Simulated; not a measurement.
# Se8C8, r2SCAN: a self-consistent calculation at fixed positions

Program: an electronic-structure code (development build), plane waves with its own PAW datasets. The cell is a known structure type with other elements put in, then strained and with its atoms displaced. It was generated, and needn't be a real material.

## Input

Lengths are in Å, energies in eV and positions fractional. Keys for the starting density, mixing and convergence are left out.

```yaml
crystal:
  lattice:
    - [4.897904, 4.265424, 0.022408]
    - [4.646584, -3.993992, 0.114929]
    - [1.753903, 0.140554, -7.830084]
  atoms:
    - { symbol: Se, position: [0.55151, 0.444779, 0.226808] }
    - { symbol: Se, position: [0.505678, 0.530291, 0.741674] }
    - { symbol: C, position: [0.526962, 0.77069, 0.149879] }
    - { symbol: C, position: [0.22781, 0.474333, 0.35234] }
    - { symbol: C, position: [0.45216, 0.233824, 0.857218] }
    - { symbol: C, position: [0.763327, 0.522623, 0.611338] }
    - { symbol: Se, position: [0.051757, 0.982869, 0.236392] }
    - { symbol: Se, position: [0.945736, 0.020412, 0.747799] }
    - { symbol: Se, position: [0.480366, 0.886612, 0.32752] }
    - { symbol: Se, position: [0.093559, 0.522928, 0.170807] }
    - { symbol: Se, position: [0.528928, 0.123629, 0.656886] }
    - { symbol: Se, position: [0.907563, 0.481197, 0.832373] }
    - { symbol: C, position: [0.200161, 0.797337, 0.426791] }
    - { symbol: C, position: [0.187902, 0.79949, 0.04722] }
    - { symbol: C, position: [0.821264, 0.19439, 0.590684] }
    - { symbol: C, position: [0.767937, 0.207601, 0.917958] }
kpoints:
  mp_grid: { grid: [3, 3, 3], shift: [0.5, 0.0, 0.5] }
magnetization:
  spin_polarized: false
scf:
  occupations: { method: fermi_dirac, width: 0.051 }
  lower_state_search: "off"
hamiltonian:
  pseudopotentials: { kind: paw }
  xc: r2scan
basis:
  ecutwfc: 500
```

## Result

- Free energy: -45805.7450 eV per cell, -2862.8591 eV per atom (its zero depends on the PAW datasets)
- Energy extrapolated to zero smearing: -45805.7154 eV per cell
- Valence electrons: 160
- k-points at the start of the run: 14
- Spin: not polarised

Electrons near each atom are the smooth valence density's integral over a sphere (radii in Å: Se 1.40, C 1.06). The spheres may overlap, only waves up to 11 Å⁻¹ are summed, and the values aren't ionic charges.

| Atom | Electrons |
|---|---|
| Se 1 | 14.97 |
| Se 2 | 15.44 |
| C 3 | 3.90 |
| C 4 | 3.58 |
| C 5 | 3.72 |
| C 6 | 3.62 |
| Se 7 | 15.05 |
| Se 8 | 15.41 |
| Se 9 | 15.70 |
| Se 10 | 15.41 |
| Se 11 | 15.47 |
| Se 12 | 15.05 |
| C 13 | 3.42 |
| C 14 | 3.44 |
| C 15 | 3.77 |
| C 16 | 3.45 |

Long-wave Fourier components of the smooth valence density, as its integral over the cell times exp(-iG·r), in electrons:

| h k l | d, Å | Re | Im |
|---|---|---|---|
| 0 0 1 | 7.853 | 1.52 | -0.29 |
| 1 0 0 | 6.348 | -6.98 | 5.66 |
| 0 1 0 | 6.025 | -8.26 | -2.81 |
| 1 0 1 | 5.364 | -11.4 | -1.01 |
| 0 1 1 | 5.067 | 6.25 | -0.42 |
| 1 1 0 | 4.667 | 24.0 | -1.14 |
| 1 0 -1 | 4.598 | 48.3 | -0.98 |
| 0 1 -1 | 4.537 | -41.7 | 1.26 |
| 1 1 1 | 4.427 | -4.29 | 2.04 |
| 1 -1 0 | 4.124 | -6.86 | -6.20 |
| 0 0 2 | 3.926 | -68.4 | -7.68 |
| 1 1 -1 | 3.696 | 5.47 | -2.06 |
| 1 -1 1 | 3.687 | 7.34 | 0.79 |
| 1 -1 -1 | 3.616 | -5.48 | -4.71 |

This state isn't known to be the ground state.
